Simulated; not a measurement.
# Pr2Cu2Ga6, PBE: a self-consistent calculation at fixed positions

Program: an electronic-structure code (development build), plane waves with its own PAW datasets. The cell is strained, with displaced atoms. It was generated, and needn't be a real material.

## Input

Lengths are in Å, energies in eV and positions fractional. Keys for the starting density, mixing and convergence are left out.

```yaml
crystal:
  lattice:
    - [-2.175406, 2.227519, 5.319866]
    - [4.086764, -0.13473, -0.051895]
    - [-0.269459, 8.511647, 0.051756]
  atoms:
    - { symbol: Pr, position: [0.272257, 0.138293, 0.893094] }
    - { symbol: Pr, position: [0.325873, 0.1407, 0.437848] }
    - { symbol: Cu, position: [0.023319, 0.475764, 0.242291] }
    - { symbol: Cu, position: [0.044351, 0.539523, 0.756145] }
    - { symbol: Ga, position: [0.838849, 0.450762, 0.553098] }
    - { symbol: Ga, position: [0.782324, 0.392127, 0.054129] }
    - { symbol: Ga, position: [0.826556, 0.889738, 0.298189] }
    - { symbol: Ga, position: [0.770783, 0.901734, 0.817529] }
    - { symbol: Ga, position: [0.47819, 0.716453, 0.615152] }
    - { symbol: Ga, position: [0.476775, 0.707278, 0.135362] }
kpoints:
  mp_grid: { grid: [4, 5, 3], shift: [0.0, 0.5, 0.5] }
magnetization:
  spin_polarized: false
scf:
  occupations: { method: fermi_dirac }
  lower_state_search: "off"
hamiltonian:
  pseudopotentials: { kind: paw }
  xc: pbe
basis:
  ecutwfc: 420
```

## Result

- Free energy: -49820.4151 eV per cell, -4982.0415 eV per atom (its zero depends on the PAW datasets)
- Energy extrapolated to zero smearing: -49819.9575 eV per cell
- Valence electrons: 142
- k-points at the start of the run: 31
- Spin: not polarised

Electrons near each atom are the smooth valence density's integral over a sphere (radii in Å: Pr 1.40, Cu 1.40, Ga 1.40). The spheres may overlap, only waves up to 11 Å⁻¹ are summed, and the values aren't ionic charges.

| Atom | Electrons |
|---|---|
| Pr 1 | 10.45 |
| Pr 2 | 10.46 |
| Cu 3 | 18.87 |
| Cu 4 | 18.93 |
| Ga 5 | 12.06 |
| Ga 6 | 12.19 |
| Ga 7 | 12.18 |
| Ga 8 | 12.13 |
| Ga 9 | 12.33 |
| Ga 10 | 12.19 |

Long-wave Fourier components of the smooth valence density, as its integral over the cell times exp(-iG·r), in electrons:

| h k l | d, Å | Re | Im |
|---|---|---|---|
| 0 0 1 | 7.854 | 0.23 | 1.05 |
| 1 0 1 | 5.450 | 5.78 | 2.17 |
| 1 0 0 | 5.279 | 20.5 | 13.5 |
| 1 0 2 | 3.957 | -24.7 | 16.2 |
| 0 0 2 | 3.927 | -24.3 | -7.24 |
| 1 -1 0 | 3.837 | -20.7 | 11.5 |
| 0 1 0 | 3.775 | -28.1 | 12.9 |
| 1 0 -1 | 3.766 | -3.20 | 3.94 |
| 1 -1 1 | 3.733 | 2.90 | 1.52 |
| 0 1 1 | 3.528 | -3.85 | -1.06 |
| 0 1 -1 | 3.289 | 5.04 | -4.06 |
| 1 -1 -1 | 3.219 | -2.74 | 4.69 |
| 1 -1 2 | 3.042 | 20.6 | -4.02 |
| 2 -1 1 | 2.853 | 5.52 | -8.30 |

This state isn't known to be the ground state.
